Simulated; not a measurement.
# Ge4Nb2, ωPBEh: a self-consistent calculation at fixed positions

Program: an electronic-structure code (development build), plane waves with its own PAW datasets. The cell is a known structure type with other elements put in, at an estimated volume. It was generated, and needn't be a real material.

## Input

Lengths are in Å, energies in eV and positions fractional. Keys for the starting density, mixing and convergence are left out.

```yaml
crystal:
  lattice:
    - [3.824431, 0.0, 0.0]
    - [1.912216, -7.556918, 0.0]
    - [0.0, 0.0, -3.795465]
  atoms:
    - { symbol: Ge, position: [0.75, 0.5, 0.75] }
    - { symbol: Ge, position: [0.25, 0.5, 0.25] }
    - { symbol: Nb, position: [0.106, 0.788, 0.75] }
    - { symbol: Nb, position: [0.894, 0.212, 0.25] }
    - { symbol: Ge, position: [0.441, 0.118, 0.75] }
    - { symbol: Ge, position: [0.559, 0.882, 0.25] }
kpoints:
  mp_grid: { grid: [3, 2, 3], shift: [0, 0, 0] }
magnetization:
  spin_polarized: false
scf:
  occupations: { method: fermi_dirac, width: 0.0908 }
hamiltonian:
  pseudopotentials: { kind: paw }
  xc: wpbeh
basis:
  ecutwfc: 420
```

## Result

The hybrid ran on the mesh above. Its free energy and density were then corrected to a 5×3×5 mesh, by adding the change that a PBE run showed between the two meshes.

- Free energy: -26289.4981 eV per cell, -4381.5830 eV per atom (its zero depends on the PAW datasets)
- Valence electrons: 82
- k-points at the start of the run: 8
- Spin: not polarised

Electrons near each atom are the smooth valence density's integral over a sphere (radii in Å: Ge 1.40, Nb 1.40). The spheres may overlap, only waves up to 11 Å⁻¹ are summed, and the values aren't ionic charges.

| Atom | Electrons |
|---|---|
| Ge 1 | 12.98 |
| Ge 2 | 12.98 |
| Nb 3 | 11.18 |
| Nb 4 | 11.18 |
| Ge 5 | 13.05 |
| Ge 6 | 13.05 |

Long-wave Fourier components of the smooth valence density, as the integral over the cell of the density times exp(-iG·r), in electrons:

| h k l | d, Å | Re | Im |
|---|---|---|---|
| 0 1 0 | 7.557 | -1.42 | 0.00 |
| 0 2 0 | 3.779 | 8.63 | 0.00 |
| 1 1 0 | 3.708 | -7.03 | 0.00 |
| 1 0 0 | 3.708 | -7.04 | 0.00 |
| 0 1 1 | 3.392 | -0.88 | 0.00 |
| 0 1 -1 | 3.392 | 0.88 | 0.00 |
| 1 2 0 | 3.046 | -14.3 | 0.00 |
| 1 -1 0 | 3.046 | -14.3 | 0.00 |
| 0 2 1 | 2.678 | 12.7 | 0.00 |
| 0 2 -1 | 2.678 | -12.7 | 0.00 |
| 1 0 1 | 2.652 | -4.32 | 0.00 |
| 1 0 -1 | 2.652 | 4.32 | 0.00 |
| 1 1 1 | 2.652 | 4.32 | 0.00 |
| 1 1 -1 | 2.652 | -4.32 | 0.00 |

This state isn't known to be the ground state.
